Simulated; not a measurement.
# BiKF6, a composed functional: a self-consistent calculation at fixed positions

Program: an electronic-structure code (development build), plane waves with its own PAW datasets. The cell is a known structure type with other elements put in, at an estimated volume, with no exact symmetry. It was generated, and needn't be a real material.

## Input

Lengths are in Å, energies in eV and positions fractional. Keys for the starting density, mixing and convergence are left out.

```yaml
crystal:
  lattice:
    - [3.83126329, 2.16231044, 2.52108663]
    - [-3.88632781, 2.20773473, 2.56337522]
    - [0.01180607, -4.46987669, 2.62673928]
  atoms:
    - { symbol: Bi, position: [0.998611, 0.009916, 0.009918] }
    - { symbol: K, position: [0.499744, 0.499769, 0.483743] }
    - { symbol: F, position: [0.666925, 0.790443, 0.117838] }
    - { symbol: F, position: [0.094052, 0.709938, 0.814824] }
    - { symbol: F, position: [0.747314, 0.111946, 0.710458] }
    - { symbol: F, position: [0.266336, 0.199728, 0.894892] }
    - { symbol: F, position: [0.875488, 0.285385, 0.194091] }
    - { symbol: F, position: [0.244008, 0.918636, 0.301041] }
kpoints:
  mp_grid: { grid: [4, 4, 4], shift: [0.0, 0.5, 0.0] }
magnetization:
  spin_polarized: false
scf:
  occupations: { method: methfessel_paxton, width: 0.0722 }
  lower_state_search: "off"
hamiltonian:
  pseudopotentials: { kind: paw }
  xc:
    exchange: { pbe: { weight: 1.0, kappa: 0.502, mu: 0.1607 } }
    correlation: pbe
basis:
  ecutwfc: 420
```

## Result

- Free energy: -18611.1217 eV per cell, -2326.3902 eV per atom (its zero depends on the PAW datasets)
- Energy extrapolated to zero smearing: -18611.1217 eV per cell
- Valence electrons: 66
- k-points at the start of the run: 32
- Spin: not polarised

Electrons near each atom are the smooth valence density's integral over a sphere (radii in Å: Bi 1.40, K 1.40, F 0.96). The spheres may overlap, only waves up to 11 Å⁻¹ are summed, and the values aren't ionic charges.

| Atom | Electrons |
|---|---|
| Bi 1 | 14.14 |
| K 2 | 7.78 |
| F 3 | 6.66 |
| F 4 | 6.74 |
| F 5 | 6.68 |
| F 6 | 6.85 |
| F 7 | 6.78 |
| F 8 | 6.70 |

Long-wave Fourier components of the smooth valence density, as its integral over the cell times exp(-iG·r), in electrons:

| h k l | d, Å | Re | Im |
|---|---|---|---|
| 0 0 1 | 5.102 | 15.3 | -1.80 |
| 0 1 0 | 5.054 | 15.5 | -1.61 |
| 1 0 0 | 4.976 | 10.4 | 0.31 |
| 0 1 -1 | 3.865 | 11.1 | 0.07 |
| 1 -1 0 | 3.858 | 8.95 | 0.85 |
| 1 0 -1 | 3.826 | 13.4 | -2.18 |
| 0 1 1 | 3.367 | 15.9 | -0.88 |
| 1 0 1 | 3.347 | 17.3 | 1.66 |
| 1 1 0 | 3.299 | 14.4 | -3.06 |
| 1 -1 1 | 3.080 | 9.57 | 0.57 |
| 1 -1 -1 | 3.075 | 6.63 | 2.90 |
| 1 1 -1 | 3.026 | 12.5 | -0.44 |
| 1 1 1 | 2.570 | -21.4 | -2.33 |
| 0 0 2 | 2.551 | -3.13 | 0.94 |

This state isn't known to be the ground state.
